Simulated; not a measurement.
# O2, r2SCAN: a self-consistent calculation at fixed positions

Program: an electronic-structure code (development build), plane waves with its own PAW datasets. The system is an isolated atom, molecule or cluster in a periodic box.

## Input

Lengths are in Å, energies in eV and positions fractional. Keys for the starting density, mixing and convergence are left out.

```yaml
crystal:
  lattice:
    - [11.312201, 0.0, 0.0]
    - [0.0, 11.069795, 0.0]
    - [0.0, 0.0, 9.674763]
  atoms:
    - { symbol: O, position: [0.770696, 0.83021, 0.587622] }
    - { symbol: O, position: [0.824212, 0.812282, 0.462031] }
kpoints:
  mp_grid: { grid: [1, 1, 1], shift: [0.0, 0.0, 0.0] }
magnetization:
  spin_polarized: false
scf:
  occupations: { method: fermi_dirac }
  lower_state_search: "off"
hamiltonian:
  pseudopotentials: { kind: paw }
  xc: r2scan
basis:
  ecutwfc: 500
```

## Result

- Free energy: -1129.8386 eV per cell, -564.9193 eV per atom (its zero depends on the PAW datasets)
- Energy extrapolated to zero smearing: -1129.7000 eV per cell
- Valence electrons: 12
- k-points at the start of the run: 1
- Spin: not polarised

Electrons near each atom are the smooth valence density's integral over a sphere (radii in Å: O 0.95). The spheres may overlap, only waves up to 11 Å⁻¹ are summed, and the values aren't ionic charges.

| Atom | Electrons |
|---|---|
| O 1 | 5.48 |
| O 2 | 5.48 |

Long-wave Fourier components of the smooth valence density, as its integral over the cell times exp(-iG·r), in electrons:

| h k l | d, Å | Re | Im |
|---|---|---|---|
| 1 0 0 | 11.312 | 3.38 | 11.0 |
| 0 1 0 | 11.070 | 5.04 | 10.5 |
| 0 0 1 | 9.675 | -10.5 | 1.66 |
| 1 1 0 | 7.912 | -8.29 | 7.65 |
| 1 -1 0 | 7.912 | 10.9 | 1.65 |
| 1 0 1 | 7.353 | -4.81 | -9.86 |
| 1 0 -1 | 7.353 | -1.35 | -9.43 |
| 0 1 1 | 7.285 | -5.75 | -8.34 |
| 0 1 -1 | 7.285 | -3.05 | -10.2 |
| 1 1 1 | 6.125 | 6.52 | -8.25 |
| 1 1 -1 | 6.125 | 7.96 | -5.33 |
| 1 -1 1 | 6.125 | -10.8 | 0.07 |
| 1 -1 -1 | 6.125 | -8.51 | -2.68 |
| 2 0 0 | 5.656 | -8.42 | 5.72 |

This state isn't known to be the ground state.
